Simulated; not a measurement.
# Nb12Sm, a composed functional: a self-consistent calculation at fixed positions

Program: an electronic-structure code (development build), plane waves with its own PAW datasets. The cell is a known structure type with other elements put in, at an estimated volume. It was generated, and needn't be a real material.

## Input

Lengths are in Å, energies in eV and positions fractional. Keys for the starting density, mixing and convergence are left out.

```yaml
crystal:
  lattice:
    - [0.0, 0.0, 5.120048]
    - [4.611053, -4.611053, 2.560024]
    - [4.611053, 4.611053, -2.560024]
  atoms:
    - { symbol: Nb, position: [0.0, 0.36, 0.36] }
    - { symbol: Nb, position: [0.36, 0.64, 0.36] }
    - { symbol: Nb, position: [0.0, 0.64, 0.64] }
    - { symbol: Nb, position: [0.64, 0.36, 0.64] }
    - { symbol: Nb, position: [0.5, 0.0, 0.5] }
    - { symbol: Nb, position: [0.5, 0.5, 0.0] }
    - { symbol: Nb, position: [0.0, 0.0, 0.5] }
    - { symbol: Nb, position: [0.0, 0.5, 0.0] }
    - { symbol: Nb, position: [0.5, 0.78, 0.78] }
    - { symbol: Nb, position: [0.28, 0.22, 0.78] }
    - { symbol: Nb, position: [0.5, 0.22, 0.22] }
    - { symbol: Nb, position: [0.72, 0.78, 0.22] }
    - { symbol: Sm, position: [0.0, 0.0, 0.0] }
kpoints:
  mp_grid: { grid: [4, 3, 3], shift: [0.0, 0.0, 0.0] }
magnetization:
  spin_polarized: false
scf:
  occupations: { method: methfessel_paxton, width: 0.0993 }
  lower_state_search: "off"
hamiltonian:
  pseudopotentials: { kind: paw }
  xc:
    exchange: { pbe: { weight: 1.0, kappa: 1.222, mu: 0.1751 } }
    correlation: { pbe: { weight: 1.0, beta: 0.0476 } }
basis:
  ecutwfc: 420
```

## Result

- Free energy: -62596.1231 eV per cell, -4815.0864 eV per atom (its zero depends on the PAW datasets)
- Energy extrapolated to zero smearing: -62596.1168 eV per cell
- Valence electrons: 172
- k-points at the start of the run: 14
- Spin: not polarised

Electrons near each atom are the smooth valence density's integral over a sphere (radii in Å: Nb 1.40, Sm 1.40). The spheres may overlap, only waves up to 11 Å⁻¹ are summed, and the values aren't ionic charges.

| Atom | Electrons |
|---|---|
| Nb 1 | 11.72 |
| Nb 2 | 11.72 |
| Nb 3 | 11.72 |
| Nb 4 | 11.72 |
| Nb 5 | 12.12 |
| Nb 6 | 12.12 |
| Nb 7 | 12.12 |
| Nb 8 | 12.12 |
| Nb 9 | 11.88 |
| Nb 10 | 11.88 |
| Nb 11 | 11.88 |
| Nb 12 | 11.88 |
| Sm 13 | 13.82 |

Long-wave Fourier components of the smooth valence density, as its integral over the cell times exp(-iG·r), in electrons:

| h k l | d, Å | Re | Im |
|---|---|---|---|
| 0 0 1 | 6.521 | -6.40 | 0.00 |
| 0 1 0 | 6.521 | -6.40 | 0.00 |
| 0 1 1 | 4.611 | -9.84 | 0.00 |
| 0 1 -1 | 4.611 | -9.85 | 0.00 |
| 1 0 0 | 4.476 | -3.98 | 0.00 |
| 1 0 -1 | 4.476 | -3.98 | 0.00 |
| 1 1 0 | 4.476 | -3.98 | 0.00 |
| 1 1 -1 | 4.476 | -3.98 | 0.00 |
| 0 0 2 | 3.260 | 6.00 | 0.00 |
| 0 2 0 | 3.260 | 6.00 | 0.00 |
| 1 0 1 | 3.212 | 8.11 | 0.00 |
| 1 0 -2 | 3.212 | 8.11 | 0.00 |
| 1 1 1 | 3.212 | 8.11 | 0.00 |
| 1 1 -2 | 3.212 | 8.11 | 0.00 |

This state isn't known to be the ground state.
